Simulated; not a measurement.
# K2Cr2S4, PBEsol with spin-orbit coupling: a self-consistent calculation at fixed positions

Program: an electronic-structure code (development build), plane waves with its own PAW datasets. The cell is a known structure type with other elements put in, then strained and with its atoms displaced. It was generated, and needn't be a real material.

## Input

Lengths are in Å, energies in eV and positions fractional. Keys for the starting density, mixing and convergence are left out.

```yaml
crystal:
  lattice:
    - [4.244197, 0.026329, 0.022598]
    - [0.029628, 4.659318, 0.048538]
    - [0.050084, 0.0956, 9.802836]
  atoms:
    - { symbol: K, position: [0.274871, 0.694442, 0.320164] }
    - { symbol: K, position: [0.735892, 0.228343, 0.66908] }
    - { symbol: Cr, position: [0.766873, 0.244126, 0.094894], spin: 3, spin_axis: [0.00511, 0.00975, 0.99994] }
    - { symbol: Cr, position: [0.184642, 0.759269, 0.915918], spin: 3, spin_axis: [0.00511, 0.00975, 0.99994] }
    - { symbol: S, position: [0.756123, 0.716597, 0.060923] }
    - { symbol: S, position: [0.257913, 0.261583, 0.942503] }
    - { symbol: S, position: [0.778694, 0.272903, 0.333105] }
    - { symbol: S, position: [0.248404, 0.742697, 0.634193] }
kpoints:
  mp_grid: { grid: [4, 4, 2], shift: [0.5, 0.5, 0.0] }
magnetization:
  noncollinear: true
  spin_orbit: true
scf:
  occupations: { method: fermi_dirac }
hamiltonian:
  pseudopotentials: { kind: paw_fr }
  xc: pbesol
basis:
  ecutwfc: 420
```

## Result

- Free energy: -13274.6715 eV per cell, -1659.3339 eV per atom (its zero depends on the PAW datasets)
- Energy extrapolated to zero smearing: -13274.5940 eV per cell
- Valence electrons: 70
- k-points at the start of the run: 32
- Spin: spinor wavefunctions
- Total spin moment of the cell: about (1.9, 0.3, 5.7) μB

Electrons near each atom are the smooth valence density's integral over a sphere (radii in Å: K 1.40, Cr 1.40, S 1.32). The spheres may overlap, only waves up to 11 Å⁻¹ are summed, and the values aren't ionic charges. The spin moments are the program's own, under a smooth weight round each atom that overlaps its neighbours', so an atom can show some of a neighbour's spin and they needn't add up to the total.

| Atom | Electrons | Spin moment (x, y, z), μB |
|---|---|---|
| K 1 | 7.89 | 0.00, 0.00, 0.00 |
| K 2 | 7.85 | 0.00, 0.00, 0.00 |
| Cr 3 | 13.27 | 0.85, 0.11, 2.56 |
| Cr 4 | 13.16 | 0.97, 0.14, 2.79 |
| S 5 | 5.47 | 0.01, 0.00, 0.04 |
| S 6 | 5.37 | 0.00, 0.00, 0.00 |
| S 7 | 5.22 | -0.03, -0.01, -0.09 |
| S 8 | 5.09 | -0.08, -0.01, -0.23 |

Long-wave Fourier components of the smooth valence density, as its integral over the cell times exp(-iG·r), in electrons:

| h k l | d, Å | Re | Im |
|---|---|---|---|
| 0 0 1 | 9.801 | 18.6 | -1.79 |
| 0 0 2 | 4.901 | 5.64 | -2.04 |
| 0 1 0 | 4.658 | -2.35 | -0.37 |
| 1 0 0 | 4.244 | 4.81 | 0.84 |
| 0 1 1 | 4.240 | -3.71 | 3.54 |
| 0 1 -1 | 4.175 | 5.19 | -3.29 |
| 1 0 1 | 3.909 | 13.8 | 1.81 |
| 1 0 -1 | 3.880 | -3.91 | -0.64 |
| 0 1 2 | 3.411 | -15.9 | 0.05 |
| 0 1 -2 | 3.343 | 17.5 | 3.76 |
| 0 0 3 | 3.267 | 16.7 | 3.05 |
| 1 0 2 | 3.224 | 26.8 | 0.94 |
| 1 0 -2 | 3.192 | -21.0 | -3.88 |
| 1 1 0 | 3.157 | 28.8 | 3.94 |

This state isn't known to be the ground state.
